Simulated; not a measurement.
# In2P2N2, r2SCAN: a self-consistent calculation at fixed positions

Program: an electronic-structure code (development build), plane waves with its own PAW datasets. The cell is a known structure type with other elements put in, at an estimated volume. It was generated, and needn't be a real material.

## Input

Lengths are in Å, energies in eV and positions fractional. Keys for the starting density, mixing and convergence are left out.

```yaml
crystal:
  lattice:
    - [3.549084, 0.0, 0.0]
    - [0.0, 3.549084, 0.0]
    - [0.0, 0.0, 7.513719]
  atoms:
    - { symbol: In, position: [0.0, 0.5, 0.0839] }
    - { symbol: In, position: [0.5, 0.0, 0.9161] }
    - { symbol: P, position: [0.0, 0.5, 0.6503] }
    - { symbol: P, position: [0.5, 0.0, 0.3497] }
    - { symbol: "N", position: [0.0, 0.5, 0.33] }
    - { symbol: "N", position: [0.5, 0.0, 0.67] }
kpoints:
  mp_grid: { grid: [5, 5, 3], shift: [0.5, 0.5, 0.0] }
magnetization:
  spin_polarized: false
scf:
  occupations: { method: fermi_dirac }
  lower_state_search: "off"
hamiltonian:
  pseudopotentials: { kind: paw }
  xc: r2scan
basis:
  ecutwfc: 500
```

## Result

- Free energy: -13501.9364 eV per cell, -2250.3227 eV per atom (its zero depends on the PAW datasets)
- Energy extrapolated to zero smearing: -13501.8922 eV per cell
- Valence electrons: 46
- k-points at the start of the run: 12
- Spin: not polarised

Electrons near each atom are the smooth valence density's integral over a sphere (radii in Å: In 1.40, P 1.39, N 1.02). The spheres may overlap, only waves up to 11 Å⁻¹ are summed, and the values aren't ionic charges.

| Atom | Electrons |
|---|---|
| In 1 | 12.00 |
| In 2 | 12.00 |
| P 3 | 3.88 |
| P 4 | 3.88 |
| N 5 | 4.70 |
| N 6 | 4.70 |

Long-wave Fourier components of the smooth valence density, as its integral over the cell times exp(-iG·r), in electrons:

| h k l | d, Å | Re | Im |
|---|---|---|---|
| 0 0 1 | 7.514 | 10.7 | 0.00 |
| 0 0 2 | 3.757 | 3.12 | 0.00 |
| 0 1 1 | 3.209 | 0.00 | 11.1 |
| 0 1 -1 | 3.209 | 0.00 | -11.1 |
| 1 0 1 | 3.209 | 0.00 | -11.1 |
| 1 0 -1 | 3.209 | 0.00 | 11.1 |
| 0 1 2 | 2.580 | 0.00 | 8.33 |
| 0 1 -2 | 2.580 | 0.00 | -8.33 |
| 1 0 2 | 2.580 | 0.00 | -8.33 |
| 1 0 -2 | 2.580 | 0.00 | 8.33 |
| 1 1 0 | 2.510 | -20.3 | 0.00 |
| 1 -1 0 | 2.510 | -20.3 | 0.00 |
| 0 0 3 | 2.505 | 7.62 | 0.00 |
| 1 1 1 | 2.380 | -6.93 | 0.00 |

This state isn't known to be the ground state.
